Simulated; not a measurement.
# Li8O, a composed functional: a self-consistent calculation at fixed positions

Program: an electronic-structure code (development build), plane waves with its own PAW datasets. The system is an isolated atom, molecule or cluster in a periodic box.

## Input

Lengths are in Å, energies in eV and positions fractional. Keys for the starting density, mixing and convergence are left out.

```yaml
crystal:
  lattice:
    - [12.812594, 0.0, 0.0]
    - [0.0, 13.753868, 0.0]
    - [0.0, 0.0, 13.501784]
  atoms:
    - { symbol: Li, position: [0.606915554, 0.495820767, 0.394805497] }
    - { symbol: Li, position: [0.57664167, 0.460018581, 0.63943614] }
    - { symbol: Li, position: [0.379958602, 0.394085307, 0.460863842] }
    - { symbol: Li, position: [0.56372745, 0.353955367, 0.494076223] }
    - { symbol: Li, position: [0.437271144, 0.646044633, 0.505364838] }
    - { symbol: Li, position: [0.620041398, 0.603369229, 0.539327426] }
    - { symbol: Li, position: [0.422450374, 0.535682938, 0.36056386] }
    - { symbol: O, position: [0.499392555, 0.498550358, 0.501728659] }
    - { symbol: Li, position: [0.390960138, 0.500525153, 0.606418554] }
kpoints:
  mp_grid: { grid: [1, 1, 1], shift: [0, 0, 0] }
magnetization:
  spin_polarized: false
scf:
  occupations: { method: fermi_dirac }
hamiltonian:
  pseudopotentials: { kind: paw }
  xc:
    exchange: pbe
    correlation: pbe
    exx: { coeff: 0.183, omega: 0.232 }
basis:
  ecutwfc: 420
```

## Result

- Free energy: -2199.2951 eV per cell, -244.3661 eV per atom (its zero depends on the PAW datasets)
- Valence electrons: 30
- k-points at the start of the run: 1
- Spin: not polarised

Electrons near each atom are the smooth valence density's integral over a sphere (radii in Å: Li 1.40, O 0.95). The spheres may overlap, only waves up to 11 Å⁻¹ are summed, and the values aren't ionic charges.

| Atom | Electrons |
|---|---|
| Li 1 | 2.68 |
| Li 2 | 2.51 |
| Li 3 | 2.52 |
| Li 4 | 2.53 |
| Li 5 | 2.51 |
| Li 6 | 2.51 |
| Li 7 | 2.50 |
| O 8 | 5.65 |
| Li 9 | 2.69 |

Long-wave Fourier components of the smooth valence density, as its integral over the cell times exp(-iG·r), in electrons:

| h k l | d, Å | Re | Im |
|---|---|---|---|
| 0 1 0 | 13.754 | -25.3 | -0.24 |
| 0 0 1 | 13.502 | -25.3 | 0.06 |
| 1 0 0 | 12.813 | -24.8 | -0.04 |
| 0 1 1 | 9.635 | 21.2 | 0.12 |
| 0 1 -1 | 9.635 | 21.2 | 0.25 |
| 1 1 0 | 9.375 | 21.0 | 0.23 |
| 1 -1 0 | 9.375 | 21.0 | -0.15 |
| 1 0 1 | 9.294 | 20.5 | -0.02 |
| 1 0 -1 | 9.294 | 21.8 | 0.07 |
| 1 1 1 | 7.701 | -17.3 | -0.12 |
| 1 1 -1 | 7.701 | -18.1 | -0.22 |
| 1 -1 1 | 7.701 | -17.4 | 0.17 |
| 1 -1 -1 | 7.701 | -18.4 | 0.08 |
| 0 2 0 | 6.877 | 15.4 | 0.38 |

This state isn't known to be the ground state.
